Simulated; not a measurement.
# I6Cs2Te, PBEsol: a self-consistent calculation at fixed positions

Program: an electronic-structure code (development build), plane waves with its own PAW datasets. The cell is strained, with displaced atoms. It was generated, and needn't be a real material.

## Input

Lengths are in Å, energies in eV and positions fractional. Keys for the starting density, mixing and convergence are left out.

```yaml
crystal:
  lattice:
    - [0.011285, 5.760032, 5.823086]
    - [5.807979, 0.011986, 5.822385]
    - [5.805357, 5.75671, 0.014608]
  atoms:
    - { symbol: I, position: [0.779888, 0.20222, 0.257696] }
    - { symbol: I, position: [0.272763, 0.734361, 0.231972] }
    - { symbol: I, position: [0.252386, 0.751825, 0.747413] }
    - { symbol: I, position: [0.773967, 0.225521, 0.77499] }
    - { symbol: I, position: [0.268819, 0.26519, 0.73954] }
    - { symbol: I, position: [0.76518, 0.715292, 0.276193] }
    - { symbol: Cs, position: [0.234901, 0.223166, 0.276211] }
    - { symbol: Cs, position: [0.741491, 0.753246, 0.723481] }
    - { symbol: Te, position: [0.018559, 0.97567, 0.975161] }
kpoints:
  mp_grid: { grid: [3, 3, 3], shift: [0.0, 0.0, 0.0] }
magnetization:
  spin_polarized: false
scf:
  occupations: { method: fermi_dirac }
  lower_state_search: "off"
hamiltonian:
  pseudopotentials: { kind: paw }
  xc: pbesol
basis:
  ecutwfc: 420
```

## Result

- Free energy: -62673.2019 eV per cell, -6963.6891 eV per atom (its zero depends on the PAW datasets)
- Energy extrapolated to zero smearing: -62673.1994 eV per cell
- Valence electrons: 136
- k-points at the start of the run: 14
- Spin: not polarised

Electrons near each atom are the smooth valence density's integral over a sphere (radii in Å: I 1.40, Cs 1.40, Te 1.40). The spheres may overlap, only waves up to 11 Å⁻¹ are summed, and the values aren't ionic charges.

| Atom | Electrons |
|---|---|
| I 1 | 15.09 |
| I 2 | 15.09 |
| I 3 | 15.15 |
| I 4 | 15.17 |
| I 5 | 15.04 |
| I 6 | 15.06 |
| Cs 7 | 6.67 |
| Cs 8 | 6.67 |
| Te 9 | 14.03 |

Long-wave Fourier components of the smooth valence density, as the integral over the cell of the density times exp(-iG·r), in electrons:

| h k l | d, Å | Re | Im |
|---|---|---|---|
| 1 1 1 | 6.700 | 17.3 | 2.50 |
| 1 0 0 | 6.682 | 16.5 | -1.87 |
| 0 1 0 | 6.681 | 15.8 | 2.67 |
| 0 0 1 | 6.677 | 11.1 | 2.02 |
| 1 1 0 | 5.815 | 30.1 | 0.54 |
| 0 1 1 | 5.801 | 29.2 | 2.77 |
| 1 0 1 | 5.752 | 29.5 | -3.49 |
| 1 2 1 | 4.112 | -3.97 | 4.75 |
| 1 0 -1 | 4.102 | -4.96 | -1.96 |
| 2 1 1 | 4.095 | -3.46 | 10.9 |
| 1 1 2 | 4.088 | -4.78 | 2.99 |
| 0 1 -1 | 4.084 | -3.75 | -1.77 |
| 1 -1 0 | 4.082 | -2.91 | 5.54 |
| 2 2 1 | 3.508 | 20.0 | 1.85 |

This state isn't known to be the ground state.
